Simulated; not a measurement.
# K2Sr2Pb2, PBE: a self-consistent calculation at fixed positions

Program: an electronic-structure code (development build), plane waves with its own PAW datasets. The cell is a known structure type with other elements put in, then strained and with its atoms displaced. It was generated, and needn't be a real material.

## Input

Lengths are in Å, energies in eV and positions fractional. Keys for the starting density, mixing and convergence are left out.

```yaml
crystal:
  lattice:
    - [5.167281, 0.038762, -0.031031]
    - [-2.550072, 4.5235, -0.071398]
    - [-0.046568, -0.15061, 7.907734]
  atoms:
    - { symbol: K, position: [0.383374, 0.700805, 0.26992] }
    - { symbol: K, position: [0.653049, 0.328128, 0.761086] }
    - { symbol: Sr, position: [0.991493, 0.990284, 0.975072] }
    - { symbol: Sr, position: [0.004336, 0.999486, 0.488092] }
    - { symbol: Pb, position: [0.2964, 0.589022, 0.751674] }
    - { symbol: Pb, position: [0.691323, 0.344558, 0.257863] }
kpoints:
  mp_grid: { grid: [4, 4, 3], shift: [0.5, 0.0, 0.0] }
magnetization:
  spin_polarized: false
scf:
  occupations: { method: fermi_dirac }
  lower_state_search: "off"
hamiltonian:
  pseudopotentials: { kind: paw }
  xc: pbe
basis:
  ecutwfc: 420
```

## Result

- Free energy: -33975.6098 eV per cell, -5662.6016 eV per atom (its zero depends on the PAW datasets)
- Energy extrapolated to zero smearing: -33975.5078 eV per cell
- Valence electrons: 66
- k-points at the start of the run: 24
- Spin: not polarised

Electrons near each atom are the smooth valence density's integral over a sphere (radii in Å: K 1.40, Sr 1.40, Pb 1.40). The spheres may overlap, only waves up to 11 Å⁻¹ are summed, and the values aren't ionic charges.

| Atom | Electrons |
|---|---|
| K 1 | 8.02 |
| K 2 | 8.05 |
| Sr 3 | 8.05 |
| Sr 4 | 8.07 |
| Pb 5 | 12.22 |
| Pb 6 | 12.18 |

Long-wave Fourier components of the smooth valence density, as its integral over the cell times exp(-iG·r), in electrons:

| h k l | d, Å | Re | Im |
|---|---|---|---|
| 0 0 1 | 7.903 | -1.02 | 0.75 |
| 0 1 0 | 4.540 | -6.56 | -2.25 |
| 1 0 0 | 4.519 | -2.15 | 0.89 |
| 1 -1 0 | 4.463 | -1.13 | 1.42 |
| 0 1 -1 | 4.003 | 2.02 | 3.02 |
| 1 0 -1 | 3.973 | -8.60 | -1.41 |
| 0 0 2 | 3.951 | -19.6 | 6.25 |
| 1 -1 1 | 3.901 | -5.75 | 2.67 |
| 1 0 1 | 3.875 | 9.19 | 2.96 |
| 0 1 1 | 3.874 | -1.62 | -3.56 |
| 1 -1 -1 | 3.871 | 6.29 | -3.54 |
| 0 1 -2 | 3.038 | 23.6 | 1.42 |
| 1 0 -2 | 3.018 | 20.6 | -0.94 |
| 1 -1 2 | 2.971 | 19.1 | -0.50 |

This state isn't known to be the ground state.
